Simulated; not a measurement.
# Rb4Te4O4, a composed functional: a self-consistent calculation at fixed positions

Program: an electronic-structure code (development build), plane waves with its own PAW datasets. The cell is a known structure type with other elements put in, at an estimated volume. It was generated, and needn't be a real material.

## Input

Lengths are in Å, energies in eV and positions fractional. Keys for the starting density, mixing and convergence are left out.

```yaml
crystal:
  lattice:
    - [0.0, 0.0, 6.330013]
    - [5.207825, -5.207825, 3.165006]
    - [5.207825, 5.207825, -3.165006]
  atoms:
    - { symbol: Rb, position: [0.25, 0.18, 0.18] }
    - { symbol: Rb, position: [0.57, 0.18, 0.82] }
    - { symbol: Rb, position: [0.25, 0.82, 0.82] }
    - { symbol: Rb, position: [0.93, 0.82, 0.18] }
    - { symbol: Te, position: [0.897, 0.203, 0.497] }
    - { symbol: Te, position: [0.9, 0.497, 0.797] }
    - { symbol: Te, position: [0.603, 0.797, 0.503] }
    - { symbol: Te, position: [0.6, 0.503, 0.203] }
    - { symbol: O, position: [0.75, 0.18, 0.18] }
    - { symbol: O, position: [0.07, 0.18, 0.82] }
    - { symbol: O, position: [0.75, 0.82, 0.82] }
    - { symbol: O, position: [0.43, 0.82, 0.18] }
kpoints:
  mp_grid: { grid: [4, 3, 3], shift: [0.5, 0.0, 0.0] }
magnetization:
  spin_polarized: false
scf:
  occupations: { method: methfessel_paxton, width: 0.0189 }
  lower_state_search: "off"
hamiltonian:
  pseudopotentials: { kind: paw }
  xc:
    exchange: { pbe: { weight: 1.0, kappa: 1.117, mu: 0.2064 } }
    correlation: { pbe: { weight: 1.0, beta: 0.0434 } }
basis:
  ecutwfc: 420
```

## Result

- Free energy: -43296.0400 eV per cell, -3608.0033 eV per atom (its zero depends on the PAW datasets)
- Energy extrapolated to zero smearing: -43296.0401 eV per cell
- Valence electrons: 124
- k-points at the start of the run: 18
- Spin: not polarised

Electrons near each atom are the smooth valence density's integral over a sphere (radii in Å: Rb 1.40, Te 1.40, O 0.95). The spheres may overlap, only waves up to 11 Å⁻¹ are summed, and the values aren't ionic charges.

| Atom | Electrons |
|---|---|
| Rb 1 | 7.50 |
| Rb 2 | 7.50 |
| Rb 3 | 7.50 |
| Rb 4 | 7.50 |
| Te 5 | 13.93 |
| Te 6 | 13.93 |
| Te 7 | 13.93 |
| Te 8 | 13.93 |
| O 9 | 5.52 |
| O 10 | 5.52 |
| O 11 | 5.52 |
| O 12 | 5.52 |

Long-wave Fourier components of the smooth valence density, as its integral over the cell times exp(-iG·r), in electrons:

| h k l | d, Å | Re | Im |
|---|---|---|---|
| 0 0 1 | 7.365 | 2.65 | 0.00 |
| 0 1 0 | 7.365 | 2.65 | 0.00 |
| 1 0 0 | 5.409 | 0.00 | 30.2 |
| 1 0 -1 | 5.409 | 0.00 | -30.2 |
| 1 1 0 | 5.409 | 0.00 | -30.2 |
| 1 1 -1 | 5.409 | 0.00 | 30.2 |
| 0 1 -1 | 5.208 | -6.29 | 0.00 |
| 0 1 1 | 5.208 | -6.29 | 0.00 |
| 1 0 1 | 3.752 | 0.00 | 6.56 |
| 1 -1 0 | 3.752 | 0.00 | 7.41 |
| 1 0 -2 | 3.752 | 0.00 | -7.41 |
| 1 1 1 | 3.752 | 0.00 | -7.41 |
| 1 1 -2 | 3.752 | 0.00 | 6.56 |
| 1 2 0 | 3.752 | 0.00 | -6.56 |

This state isn't known to be the ground state.
